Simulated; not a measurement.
# Ti2Ge2Sm2, a composed functional: a self-consistent calculation at fixed positions

Program: an electronic-structure code (development build), plane waves with its own PAW datasets. The cell is strained, with displaced atoms. It was generated, and needn't be a real material.

## Input

Lengths are in Å, energies in eV and positions fractional. Keys for the starting density, mixing and convergence are left out.

```yaml
crystal:
  lattice:
    - [-0.005555, 4.07555, -0.001211]
    - [4.065713, -0.005555, 0.002475]
    - [2.025376, 2.037299, -7.753483]
  atoms:
    - { symbol: Ti, position: [0.561472, 0.955925, 0.995519] }
    - { symbol: Ti, position: [0.072284, 0.583427, 0.970107] }
    - { symbol: Ge, position: [0.106524, 0.095248, 0.750646] }
    - { symbol: Ge, position: [0.861151, 0.853848, 0.260415] }
    - { symbol: Sm, position: [0.274577, 0.34522, 0.338389] }
    - { symbol: Sm, position: [0.717088, 0.651541, 0.6528] }
kpoints:
  mp_grid: { grid: [5, 5, 3], shift: [0.5, 0.5, 0.5] }
magnetization:
  spin_polarized: false
scf:
  occupations: { method: cold, width: 0.0928 }
hamiltonian:
  pseudopotentials: { kind: paw }
  xc: { exchange: r2scan, correlation: pbesol }
basis:
  ecutwfc: 500
```

## Result

- Free energy: -30162.8661 eV per cell, -5027.1444 eV per atom (its zero depends on the PAW datasets)
- Energy extrapolated to zero smearing: -30162.8827 eV per cell
- Valence electrons: 84
- k-points at the start of the run: 38
- Spin: not polarised

Electrons near each atom are the smooth valence density's integral over a sphere (radii in Å: Ti 1.40, Ge 1.40, Sm 1.40). The spheres may overlap, only waves up to 11 Å⁻¹ are summed, and the values aren't ionic charges.

| Atom | Electrons |
|---|---|
| Ti 1 | 10.92 |
| Ti 2 | 10.97 |
| Ge 3 | 13.41 |
| Ge 4 | 13.23 |
| Sm 5 | 13.81 |
| Sm 6 | 13.81 |

Long-wave Fourier components of the smooth valence density, as its integral over the cell times exp(-iG·r), in electrons:

| h k l | d, Å | Re | Im |
|---|---|---|---|
| 0 0 1 | 7.754 | 5.28 | 1.95 |
| 1 0 1 | 3.942 | -0.43 | 0.98 |
| 1 0 0 | 3.941 | 11.8 | 1.03 |
| 0 1 0 | 3.934 | 4.41 | 9.41 |
| 0 1 1 | 3.932 | 6.76 | 7.15 |
| 0 0 2 | 3.877 | -14.0 | 4.83 |
| 1 0 2 | 3.201 | 2.80 | 2.91 |
| 1 0 -1 | 3.200 | 1.58 | -3.48 |
| 0 1 -1 | 3.198 | 5.88 | 3.86 |
| 0 1 2 | 3.194 | 2.06 | 3.47 |
| 1 -1 0 | 2.882 | 21.7 | 2.92 |
| 1 1 1 | 2.874 | 23.0 | 10.9 |
| 1 -1 1 | 2.703 | -14.5 | 2.21 |
| 1 -1 -1 | 2.701 | -25.6 | 5.13 |

This state isn't known to be the ground state.
